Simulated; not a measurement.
# O4Fe2Ag2, a composed functional: a self-consistent calculation at fixed positions

Program: an electronic-structure code (development build), plane waves with its own PAW datasets. The cell is a known structure type with other elements put in, at an estimated volume. It was generated, and needn't be a real material.

## Input

Lengths are in Å, energies in eV and positions fractional. Keys for the starting density, mixing and convergence are left out.

```yaml
crystal:
  lattice:
    - [5.77149537, 0.0, 0.0]
    - [0.0, 2.76113192, 0.0]
    - [-1.85825858, 0.0, 5.6833247]
  atoms:
    - { symbol: O, position: [0.2969, 0.504, 0.3561] }
    - { symbol: O, position: [0.7031, 0.004, 0.1439] }
    - { symbol: O, position: [0.7031, 0.496, 0.6439] }
    - { symbol: O, position: [0.2969, 0.996, 0.8561] }
    - { symbol: Fe, position: [0.5, 0.0, 0.5] }
    - { symbol: Fe, position: [0.5, 0.5, 0.0] }
    - { symbol: Ag, position: [0.0, 0.0, 0.0] }
    - { symbol: Ag, position: [0.0, 0.5, 0.5] }
kpoints:
  mp_grid: { grid: [4, 6, 3], shift: [0.5, 0.5, 0.5] }
magnetization:
  spin_polarized: false
scf:
  occupations: { method: gaussian, width: 0.1639 }
  lower_state_search: "off"
hamiltonian:
  pseudopotentials: { kind: paw }
  xc: { exchange: { rpbe: 0.5, rpw86: 0.5 }, correlation: lda }
basis:
  ecutwfc: 420
```

## Result

- Free energy: -26698.1840 eV per cell, -3337.2730 eV per atom (its zero depends on the PAW datasets)
- Energy extrapolated to zero smearing: -26698.0995 eV per cell
- Valence electrons: 94
- k-points at the start of the run: 18
- Spin: not polarised

Electrons near each atom are the smooth valence density's integral over a sphere (radii in Å: O 0.95, Fe 1.40, Ag 1.40). The spheres may overlap, only waves up to 11 Å⁻¹ are summed, and the values aren't ionic charges.

| Atom | Electrons |
|---|---|
| O 1 | 5.74 |
| O 2 | 5.74 |
| O 3 | 5.74 |
| O 4 | 5.74 |
| Fe 5 | 16.85 |
| Fe 6 | 16.85 |
| Ag 7 | 18.11 |
| Ag 8 | 18.11 |

Long-wave Fourier components of the smooth valence density, as the integral over the cell of the density times exp(-iG·r), in electrons:

| h k l | d, Å | Re | Im |
|---|---|---|---|
| 1 0 0 | 5.486 | -1.61 | 0.00 |
| 1 0 -2 | 2.921 | -12.6 | 0.00 |
| 0 0 2 | 2.842 | 42.3 | 0.00 |
| 2 0 0 | 2.743 | 31.3 | 0.00 |
| 0 1 1 | 2.483 | 11.0 | 0.00 |
| 0 1 -1 | 2.483 | 11.0 | 0.00 |
| 1 1 0 | 2.466 | 0.37 | 0.00 |
| 1 -1 0 | 2.466 | -0.37 | 0.00 |
| 1 1 -1 | 2.388 | 26.6 | 0.00 |
| 1 -1 -1 | 2.388 | 26.6 | 0.00 |
| 2 0 -2 | 2.377 | 51.5 | 0.00 |
| 1 0 2 | 2.253 | 14.8 | 0.00 |
| 1 1 1 | 2.155 | 44.4 | 0.00 |
| 1 -1 1 | 2.155 | 44.4 | 0.00 |

This state isn't known to be the ground state. Spin polarisation was switched off, and a magnetic state may lie much lower.
